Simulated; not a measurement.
# Ti2Sb2, a composed functional: a self-consistent calculation at fixed positions

Program: an electronic-structure code (development build), plane waves with its own PAW datasets. The cell is strained, with displaced atoms. It was generated, and needn't be a real material.

## Input

Lengths are in Å, energies in eV and positions fractional. Keys for the starting density, mixing and convergence are left out.

```yaml
crystal:
  lattice:
    - [2.079019, 3.586492, 0.017173]
    - [-2.090036, 3.592853, 0.016009]
    - [0.001782, 0.029337, 6.17918]
  atoms:
    - { symbol: Ti, position: [0.981364, 0.98596, 0.024932], spin: 1.0 }
    - { symbol: Ti, position: [0.948864, 0.011166, 0.439147], spin: -1.0 }
    - { symbol: Sb, position: [0.346674, 0.324573, 0.285783] }
    - { symbol: Sb, position: [0.725387, 0.617262, 0.748355] }
kpoints:
  mp_grid: { grid: [5, 5, 3], shift: [0, 0, 0] }
magnetization:
  spin_polarized: true
scf:
  occupations: { method: fermi_dirac }
hamiltonian:
  pseudopotentials: { kind: paw }
  xc: { preset: r2scan0, exx: 0.078 }
basis:
  ecutwfc: 500
```

## Result

- Free energy: -18006.6151 eV per cell, -4501.6538 eV per atom (its zero depends on the PAW datasets)
- Energy extrapolated to zero smearing: -18006.5948 eV per cell
- Valence electrons: 54
- k-points at the start of the run: 38
- Spin: collinear, with every site's spin moment under 0.01 μB

Electrons near each atom are the smooth valence density's integral over a sphere (radii in Å: Ti 1.40, Sb 1.40). The spheres may overlap, only waves up to 11 Å⁻¹ are summed, and the values aren't ionic charges.

| Atom | Electrons |
|---|---|
| Ti 1 | 10.75 |
| Ti 2 | 11.09 |
| Sb 3 | 13.52 |
| Sb 4 | 13.19 |

Long-wave Fourier components of the smooth valence density, as its integral over the cell times exp(-iG·r), in electrons:

| h k l | d, Å | Re | Im |
|---|---|---|---|
| 0 0 1 | 6.179 | -2.41 | -5.19 |
| 0 1 0 | 3.610 | 4.35 | -2.17 |
| 1 0 0 | 3.600 | 8.66 | 5.34 |
| 1 1 0 | 3.590 | 5.67 | 4.27 |
| 0 1 1 | 3.123 | -12.9 | -3.88 |
| 1 0 1 | 3.118 | -13.4 | 0.07 |
| 1 1 1 | 3.116 | 18.0 | -6.71 |
| 0 1 -1 | 3.111 | 15.6 | 9.70 |
| 1 0 -1 | 3.104 | 17.2 | 0.42 |
| 1 1 -1 | 3.091 | -14.9 | 2.76 |
| 0 0 2 | 3.090 | -5.29 | 6.67 |
| 1 1 2 | 2.353 | 12.6 | 3.16 |
| 0 1 2 | 2.352 | 20.8 | 2.08 |
| 1 0 2 | 2.351 | 15.5 | 0.52 |

This state isn't known to be the ground state.
